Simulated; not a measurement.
# Cu8Cd2Ho2, a composed functional: a self-consistent calculation at fixed positions

Program: an electronic-structure code (development build), plane waves with its own PAW datasets. The cell is strained, with displaced atoms. It was generated, and needn't be a real material.

## Input

Lengths are in Å, energies in eV and positions fractional. Keys for the starting density, mixing and convergence are left out.

```yaml
crystal:
  lattice:
    - [-3.626694, 7.232661, 3.524898]
    - [3.683407, -0.011641, 3.604892]
    - [3.740527, 3.707628, -0.068761]
  atoms:
    - { symbol: Cu, position: [0.195443, 0.586476, 0.317586] }
    - { symbol: Cu, position: [0.649228, 0.081332, 0.369748] }
    - { symbol: Cu, position: [0.432022, 0.796677, 0.385883] }
    - { symbol: Cu, position: [0.945066, 0.272883, 0.412018] }
    - { symbol: Cu, position: [0.20442, 0.55458, 0.870597] }
    - { symbol: Cu, position: [0.686113, 0.026764, 0.879752] }
    - { symbol: Cu, position: [0.184789, 0.033526, 0.374055] }
    - { symbol: Cu, position: [0.691918, 0.55589, 0.374405] }
    - { symbol: Cd, position: [0.03049, 0.107989, 0.923138] }
    - { symbol: Cd, position: [0.492546, 0.474257, 0.957838] }
    - { symbol: Ho, position: [0.366165, 0.182321, 0.754573] }
    - { symbol: Ho, position: [0.900534, 0.714386, 0.71986] }
kpoints:
  mp_grid: { grid: [2, 4, 4], shift: [0.0, 0.0, 0.5] }
magnetization:
  spin_polarized: false
scf:
  occupations: { method: fermi_dirac }
  lower_state_search: "off"
hamiltonian:
  pseudopotentials: { kind: paw }
  xc: { exchange: { slater: 0.52, rpw86: 0.48 }, correlation: lyp }
basis:
  ecutwfc: 420
```

## Result

- Free energy: -91410.3508 eV per cell, -7617.5292 eV per atom (its zero depends on the PAW datasets)
- Energy extrapolated to zero smearing: -91409.6127 eV per cell
- Valence electrons: 234
- k-points at the start of the run: 16
- Spin: not polarised

Electrons near each atom are the smooth valence density's integral over a sphere (radii in Å: Cu 1.40, Cd 1.40, Ho 1.40). The spheres may overlap, only waves up to 11 Å⁻¹ are summed, and the values aren't ionic charges.

| Atom | Electrons |
|---|---|
| Cu 1 | 18.65 |
| Cu 2 | 18.51 |
| Cu 3 | 18.71 |
| Cu 4 | 18.66 |
| Cu 5 | 18.73 |
| Cu 6 | 18.53 |
| Cu 7 | 18.72 |
| Cu 8 | 18.50 |
| Cd 9 | 18.91 |
| Cd 10 | 18.87 |
| Ho 11 | 19.17 |
| Ho 12 | 19.09 |

Long-wave Fourier components of the smooth valence density, as its integral over the cell times exp(-iG·r), in electrons:

| h k l | d, Å | Re | Im |
|---|---|---|---|
| 1 0 0 | 8.325 | -2.84 | -11.9 |
| 1 0 1 | 4.484 | -4.18 | -0.43 |
| 0 1 1 | 4.453 | -0.45 | -6.12 |
| 0 1 0 | 4.395 | 3.88 | -6.86 |
| 0 0 1 | 4.312 | -17.1 | -2.33 |
| 1 -1 0 | 4.225 | -1.23 | 21.1 |
| 1 1 1 | 4.205 | -32.1 | 16.7 |
| 2 0 0 | 4.162 | -8.66 | -19.7 |
| 1 -1 -1 | 3.697 | 10.2 | -14.9 |
| 2 0 1 | 3.663 | -21.1 | 6.10 |
| 1 1 0 | 3.618 | 5.61 | 6.19 |
| 1 0 -1 | 3.396 | -2.98 | -14.1 |
| 2 -1 0 | 3.349 | 8.87 | 5.44 |
| 2 1 1 | 3.305 | -7.88 | -14.4 |

This state isn't known to be the ground state.
